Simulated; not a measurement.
# Br12P2, PBE: a self-consistent calculation at fixed positions

Program: an electronic-structure code (development build), plane waves with its own PAW datasets. The cell is a known structure type with other elements put in, then strained and with its atoms displaced. It was generated, and needn't be a real material.

## Input

Lengths are in Å, energies in eV and positions fractional. Keys for the starting density, mixing and convergence are left out.

```yaml
crystal:
  lattice:
    - [3.648516, 6.319685, -0.084557]
    - [-3.634793, 6.311762, 0.005861]
    - [-0.110781, -0.055668, 9.094719]
  atoms:
    - { symbol: Br, position: [0.150085, 0.682027, 0.625382] }
    - { symbol: Br, position: [0.150699, 0.171296, 0.632368] }
    - { symbol: Br, position: [0.64685, 0.158738, 0.643788] }
    - { symbol: Br, position: [0.858779, 0.319333, 0.351068] }
    - { symbol: Br, position: [0.316183, 0.834359, 0.340136] }
    - { symbol: Br, position: [0.855386, 0.800811, 0.351991] }
    - { symbol: Br, position: [0.486712, 0.005752, 0.986989] }
    - { symbol: Br, position: [0.488231, 0.51142, 0.018383] }
    - { symbol: Br, position: [0.965887, 0.54416, 0.974322] }
    - { symbol: P, position: [0.67339, 0.686143, 0.163187] }
    - { symbol: P, position: [0.338412, 0.329743, 0.83765] }
    - { symbol: Br, position: [0.662146, 0.688999, 0.702078] }
    - { symbol: Br, position: [0.359879, 0.349395, 0.323577] }
    - { symbol: Br, position: [0.021966, 0.984003, 0.007082] }
kpoints:
  mp_grid: { grid: [3, 3, 2], shift: [0.5, 0.5, 0.5] }
magnetization:
  spin_polarized: false
scf:
  occupations: { method: fermi_dirac }
  lower_state_search: "off"
hamiltonian:
  pseudopotentials: { kind: paw }
  xc: pbe
basis:
  ecutwfc: 420
```

## Result

- Free energy: -34905.1594 eV per cell, -2493.2257 eV per atom (its zero depends on the PAW datasets)
- Energy extrapolated to zero smearing: -34904.7561 eV per cell
- Valence electrons: 94
- k-points at the start of the run: 9
- Spin: not polarised

Electrons near each atom are the smooth valence density's integral over a sphere (radii in Å: Br 1.40, P 1.39). The spheres may overlap, only waves up to 11 Å⁻¹ are summed, and the values aren't ionic charges.

| Atom | Electrons |
|---|---|
| Br 1 | 5.81 |
| Br 2 | 5.80 |
| Br 3 | 5.83 |
| Br 4 | 5.80 |
| Br 5 | 5.81 |
| Br 6 | 5.88 |
| Br 7 | 6.02 |
| Br 8 | 5.94 |
| Br 9 | 5.94 |
| P 10 | 4.00 |
| P 11 | 3.93 |
| Br 12 | 5.77 |
| Br 13 | 5.75 |
| Br 14 | 5.78 |

Long-wave Fourier components of the smooth valence density, as its integral over the cell times exp(-iG·r), in electrons:

| h k l | d, Å | Re | Im |
|---|---|---|---|
| 0 0 1 | 9.092 | 1.36 | -0.48 |
| 1 1 0 | 6.315 | -4.03 | 1.32 |
| 1 0 0 | 6.314 | -2.41 | -0.87 |
| 0 1 0 | 6.303 | -2.80 | 3.66 |
| 1 0 -1 | 5.254 | -6.56 | 1.59 |
| 0 1 1 | 5.217 | 1.79 | 3.84 |
| 1 1 -1 | 5.217 | 0.76 | 2.42 |
| 1 1 1 | 5.157 | -6.28 | -5.40 |
| 0 1 -1 | 5.144 | -5.89 | 1.11 |
| 1 0 1 | 5.120 | -2.14 | 0.49 |
| 0 0 2 | 4.546 | 2.52 | 1.11 |
| 1 0 -2 | 3.738 | 1.94 | -3.06 |
| 0 1 2 | 3.714 | 4.07 | -2.04 |
| 1 1 -2 | 3.711 | 4.27 | 3.18 |

This state isn't known to be the ground state.
